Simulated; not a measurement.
# Sb4Te4I4, PBE: a self-consistent calculation at fixed positions

Program: an electronic-structure code (development build), plane waves with its own PAW datasets. The cell is a slab in vacuum. It was generated, and needn't be a real material.

## Input

Lengths are in Å, energies in eV and positions fractional. Keys for the starting density, mixing and convergence are left out.

```yaml
crystal:
  lattice:
    - [7.475864, 0.0, 0.0]
    - [0.424184, 7.122704, 0.0]
    - [0.0, 0.0, 21.74851947]
  atoms:
    - { symbol: Sb, position: [0.692968, 0.574968, 0.37414188] }
    - { symbol: Sb, position: [0.557007, 0.787905, 0.55451524] }
    - { symbol: Sb, position: [0.290284, 0.489076, 0.33376556] }
    - { symbol: Sb, position: [0.063517, 0.694599, 0.52481291] }
    - { symbol: Te, position: [0.002718, 0.389434, 0.44717311] }
    - { symbol: Te, position: [0.785397, 0.60035, 0.59628449] }
    - { symbol: Te, position: [0.781714, 0.887515, 0.4619919] }
    - { symbol: Te, position: [0.560683, 0.055729, 0.63373655] }
    - { symbol: I, position: [0.487191, 0.381123, 0.47576417] }
    - { symbol: I, position: [0.352605, 0.536254, 0.66623444] }
    - { symbol: I, position: [0.273702, 0.855983, 0.41503539] }
    - { symbol: I, position: [0.101385, 0.075911, 0.59453463] }
kpoints:
  mp_grid: { grid: [3, 3, 1], shift: [0.5, 0.0, 0.0] }
magnetization:
  spin_polarized: false
scf:
  occupations: { method: fermi_dirac }
hamiltonian:
  pseudopotentials: { kind: paw }
  xc: pbe
basis:
  ecutwfc: 420
```

## Result

- Free energy: -83904.5874 eV per cell, -6992.0490 eV per atom (its zero depends on the PAW datasets)
- Energy extrapolated to zero smearing: -83904.4213 eV per cell
- Valence electrons: 192
- k-points at the start of the run: 5
- Spin: not polarised

Electrons near each atom are the smooth valence density's integral over a sphere (radii in Å: Sb 1.40, Te 1.40, I 1.40). The spheres may overlap, only waves up to 11 Å⁻¹ are summed, and the values aren't ionic charges.

| Atom | Electrons |
|---|---|
| Sb 1 | 12.84 |
| Sb 2 | 13.48 |
| Sb 3 | 12.80 |
| Sb 4 | 13.05 |
| Te 5 | 13.99 |
| Te 6 | 14.39 |
| Te 7 | 14.10 |
| Te 8 | 13.99 |
| I 9 | 15.02 |
| I 10 | 15.00 |
| I 11 | 15.03 |
| I 12 | 14.99 |

Long-wave Fourier components of the smooth valence density, as its integral over the cell times exp(-iG·r), in electrons:

| h k l | d, Å | Re | Im |
|---|---|---|---|
| 0 0 1 | 21.748 | -154 | 8.83 |
| 0 0 2 | 10.874 | 67.9 | -9.87 |
| 1 0 0 | 7.463 | -15.7 | -5.76 |
| 0 0 3 | 7.250 | 5.96 | 1.74 |
| 0 1 0 | 7.123 | -27.9 | 32.3 |
| 1 0 1 | 7.059 | 2.16 | -9.14 |
| 1 0 -1 | 7.059 | 9.91 | 5.17 |
| 0 1 1 | 6.769 | 16.7 | -12.0 |
| 0 1 -1 | 6.769 | 15.2 | -44.0 |
| 1 0 2 | 6.153 | 19.4 | 21.9 |
| 1 0 -2 | 6.153 | 6.53 | 8.52 |
| 0 1 2 | 5.958 | 6.52 | -4.50 |
| 0 1 -2 | 5.958 | 6.07 | 39.4 |
| 0 0 4 | 5.437 | -31.7 | 10.2 |

This state isn't known to be the ground state.
